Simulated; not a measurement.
# F6Ru2, r2SCAN: a self-consistent calculation at fixed positions

Program: an electronic-structure code (development build), plane waves with its own PAW datasets. The cell is a known structure type with other elements put in, at an estimated volume. It was generated, and needn't be a real material.

## Input

Lengths are in Å, energies in eV and positions fractional. Keys for the starting density, mixing and convergence are left out.

```yaml
crystal:
  lattice:
    - [1.33540115, -4.17806761, 0.0]
    - [0.0, 2.30244344, -3.73340034]
    - [5.86825951, 4.17806761, 0.0]
  atoms:
    - { symbol: F, position: [0.8333, 0.75, 0.75] }
    - { symbol: F, position: [0.25, 0.3333, 0.75] }
    - { symbol: F, position: [0.6667, 0.1667, 0.75] }
    - { symbol: F, position: [0.1667, 0.25, 0.25] }
    - { symbol: F, position: [0.75, 0.6667, 0.25] }
    - { symbol: F, position: [0.3333, 0.8333, 0.25] }
    - { symbol: Ru, position: [0.0, 0.0, 0.0] }
    - { symbol: Ru, position: [0.5, 0.5, 0.5] }
kpoints:
  mp_grid: { grid: [5, 5, 3], shift: [0.0, 0.0, 0.5] }
magnetization:
  spin_polarized: false
scf:
  occupations: { method: fermi_dirac }
  lower_state_search: "off"
hamiltonian:
  pseudopotentials: { kind: paw }
  xc: r2scan
basis:
  ecutwfc: 500
```

## Result

- Free energy: -16629.9518 eV per cell, -2078.7440 eV per atom (its zero depends on the PAW datasets)
- Energy extrapolated to zero smearing: -16629.7665 eV per cell
- Valence electrons: 74
- k-points at the start of the run: 24
- Spin: not polarised

Electrons near each atom are the smooth valence density's integral over a sphere (radii in Å: F 0.96, Ru 1.40). The spheres may overlap, only waves up to 11 Å⁻¹ are summed, and the values aren't ionic charges.

| Atom | Electrons |
|---|---|
| F 1 | 6.69 |
| F 2 | 6.69 |
| F 3 | 6.69 |
| F 4 | 6.69 |
| F 5 | 6.69 |
| F 6 | 6.69 |
| Ru 7 | 14.50 |
| Ru 8 | 14.50 |

Long-wave Fourier components of the smooth valence density, as its integral over the cell times exp(-iG·r), in electrons:

| h k l | d, Å | Re | Im |
|---|---|---|---|
| 1 -1 0 | 3.556 | 29.8 | 0.00 |
| 0 1 1 | 3.556 | 29.8 | 0.00 |
| 1 0 -1 | 3.556 | 29.8 | 0.00 |
| 0 0 2 | 3.372 | -14.0 | 0.00 |
| 0 1 -1 | 3.037 | 11.0 | 0.00 |
| 1 0 1 | 3.037 | 11.0 | 0.00 |
| 1 -1 -2 | 3.037 | 11.0 | 0.00 |
| 1 -2 -1 | 2.193 | 2.54 | 0.00 |
| 2 -1 -1 | 2.193 | 2.54 | 0.00 |
| 1 1 0 | 2.193 | 2.54 | 0.00 |
| 0 1 3 | 2.105 | 6.89 | 0.00 |
| 1 -1 2 | 2.105 | 6.89 | 0.00 |
| 1 0 -3 | 2.105 | 6.89 | 0.00 |
| 2 -1 0 | 2.086 | 15.4 | 0.00 |

This state isn't known to be the ground state.
